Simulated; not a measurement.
# Sn4Co4Er4, a composed functional: a self-consistent calculation at fixed positions

Program: an electronic-structure code (development build), plane waves with its own PAW datasets. The cell is strained, with displaced atoms. It was generated, and needn't be a real material.

## Input

Lengths are in Å, energies in eV and positions fractional. Keys for the starting density, mixing and convergence are left out.

```yaml
crystal:
  lattice:
    - [7.045253, -0.041405, -0.009468]
    - [-0.026212, 4.371646, 0.029814]
    - [-0.009926, 0.049377, 7.223221]
  atoms:
    - { symbol: Sn, position: [0.76866, 0.288017, 0.604722] }
    - { symbol: Sn, position: [0.768531, 0.712394, 0.141106] }
    - { symbol: Sn, position: [0.270036, 0.256422, 0.881636] }
    - { symbol: Sn, position: [0.251153, 0.699135, 0.358598] }
    - { symbol: Co, position: [0.139801, 0.270587, 0.592656] }
    - { symbol: Co, position: [0.369041, 0.786118, 0.046298] }
    - { symbol: Co, position: [0.667778, 0.233335, 0.938022] }
    - { symbol: Co, position: [0.824646, 0.745119, 0.442475] }
    - { symbol: Er, position: [0.0386, 0.278667, 0.183744] }
    - { symbol: Er, position: [0.506791, 0.731, 0.667714] }
    - { symbol: Er, position: [0.531921, 0.247493, 0.311196] }
    - { symbol: Er, position: [0.004002, 0.765067, 0.844188] }
kpoints:
  mp_grid: { grid: [3, 4, 3], shift: [0.5, 0.0, 0.0] }
magnetization:
  spin_polarized: false
scf:
  occupations: { method: fermi_dirac }
  lower_state_search: "off"
hamiltonian:
  pseudopotentials: { kind: paw }
  xc:
    exchange: { pbe: { weight: 1.0, kappa: 0.585, mu: 0.2693 } }
    correlation: pbe
basis:
  ecutwfc: 420
```

## Result

- Free energy: -93333.5106 eV per cell, -7777.7925 eV per atom (its zero depends on the PAW datasets)
- Energy extrapolated to zero smearing: -93332.3915 eV per cell
- Valence electrons: 212
- k-points at the start of the run: 19
- Spin: not polarised

Electrons near each atom are the smooth valence density's integral over a sphere (radii in Å: Sn 1.40, Co 1.39, Er 1.40). The spheres may overlap, only waves up to 11 Å⁻¹ are summed, and the values aren't ionic charges.

| Atom | Electrons |
|---|---|
| Sn 1 | 12.77 |
| Sn 2 | 12.79 |
| Sn 3 | 12.75 |
| Sn 4 | 12.63 |
| Co 5 | 16.76 |
| Co 6 | 16.77 |
| Co 7 | 16.60 |
| Co 8 | 17.04 |
| Er 9 | 20.32 |
| Er 10 | 20.20 |
| Er 11 | 20.26 |
| Er 12 | 20.21 |

Long-wave Fourier components of the smooth valence density, as its integral over the cell times exp(-iG·r), in electrons:

| h k l | d, Å | Re | Im |
|---|---|---|---|
| 0 0 1 | 7.223 | 3.00 | -1.52 |
| 1 0 0 | 7.045 | -0.26 | 3.61 |
| 1 0 -1 | 5.050 | -1.65 | -9.71 |
| 1 0 1 | 5.037 | 3.82 | -6.55 |
| 0 1 0 | 4.371 | -9.65 | -0.61 |
| 0 1 1 | 3.762 | -0.68 | 3.21 |
| 1 -1 0 | 3.734 | -1.89 | 2.81 |
| 0 1 -1 | 3.717 | 18.4 | -3.48 |
| 1 1 0 | 3.695 | -6.63 | -3.83 |
| 0 0 2 | 3.611 | -0.55 | -0.80 |
| 2 0 0 | 3.522 | 5.68 | -9.71 |
| 1 -1 -1 | 3.335 | -12.7 | -14.0 |
| 1 1 1 | 3.303 | 14.5 | 8.43 |
| 1 -1 1 | 3.300 | -18.8 | -2.96 |

This state isn't known to be the ground state.
